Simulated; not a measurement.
# O2Ge2Ti2, a composed functional: a self-consistent calculation at fixed positions

Program: an electronic-structure code (development build), plane waves with its own PAW datasets. The cell is a known structure type with other elements put in, at an estimated volume. It was generated, and needn't be a real material.

## Input

Lengths are in Å, energies in eV and positions fractional. Keys for the starting density, mixing and convergence are left out.

```yaml
crystal:
  lattice:
    - [3.55648, 0.0, 0.0]
    - [0.0, 3.157245, 0.0]
    - [0.0, 0.0, 7.557285]
  atoms:
    - { symbol: O, position: [0.75, 0.75, 0.9446], spin: 0.0 }
    - { symbol: O, position: [0.25, 0.25, 0.0554], spin: 0.0 }
    - { symbol: Ge, position: [0.25, 0.25, 0.66804], spin: 0.0 }
    - { symbol: Ge, position: [0.75, 0.75, 0.33196], spin: 0.0 }
    - { symbol: Ti, position: [0.25, 0.75, 0.88068], spin: 1.0 }
    - { symbol: Ti, position: [0.75, 0.25, 0.11932], spin: -1.0 }
kpoints:
  mp_grid: { grid: [3, 3, 1], shift: [0, 0, 0] }
magnetization:
  spin_polarized: true
scf:
  occupations: { method: gaussian, width: 0.0121 }
hamiltonian:
  pseudopotentials: { kind: paw }
  xc: { exchange: pbesol, correlation: pbesol, exx: { coeff: 0.091 } }
basis:
  ecutwfc: 420
```

## Result

The hybrid ran on the mesh above. Its free energy and density were then corrected to a 5×6×3 mesh, by adding the change that a PBEsol run showed between the two meshes.

- Free energy: -14591.6965 eV per cell, -2431.9494 eV per atom (its zero depends on the PAW datasets)
- Valence electrons: 64
- k-points at the start of the run: 4
- Spin: collinear
- Total spin moment of the cell: about 0.0 μB

Electrons near each atom are the smooth valence density's integral over a sphere (radii in Å: O 0.95, Ge 1.40, Ti 1.40). The spheres may overlap, only waves up to 11 Å⁻¹ are summed, and the values aren't ionic charges. The spin moments are the program's own, from other spheres that don't overlap.

| Atom | Electrons | Spin moment, μB |
|---|---|---|
| O 1 | 5.91 | -0.01 |
| O 2 | 5.91 | 0.01 |
| Ge 3 | 13.06 | 0.01 |
| Ge 4 | 13.06 | -0.01 |
| Ti 5 | 12.35 | 0.09 |
| Ti 6 | 12.35 | -0.09 |

Long-wave Fourier components of the smooth valence density, as its integral over the cell times exp(-iG·r), in electrons:

| h k l | d, Å | Re | Im |
|---|---|---|---|
| 0 0 1 | 7.557 | 13.8 | 0.00 |
| 0 0 2 | 3.779 | -2.57 | 0.00 |
| 1 0 1 | 3.218 | 24.8 | 0.00 |
| 1 0 -1 | 3.218 | -24.8 | 0.00 |
| 0 1 1 | 2.913 | 3.82 | 0.00 |
| 0 1 -1 | 2.913 | -3.82 | 0.00 |
| 1 0 2 | 2.590 | -7.29 | 0.00 |
| 1 0 -2 | 2.590 | 7.29 | 0.00 |
| 0 0 3 | 2.519 | 13.4 | 0.00 |
| 0 1 2 | 2.423 | -31.0 | 0.00 |
| 0 1 -2 | 2.423 | 31.0 | 0.00 |
| 1 1 0 | 2.361 | -12.2 | 0.00 |
| 1 -1 0 | 2.361 | 12.2 | 0.00 |
| 1 1 1 | 2.254 | 9.29 | 0.00 |

This state isn't known to be the ground state.
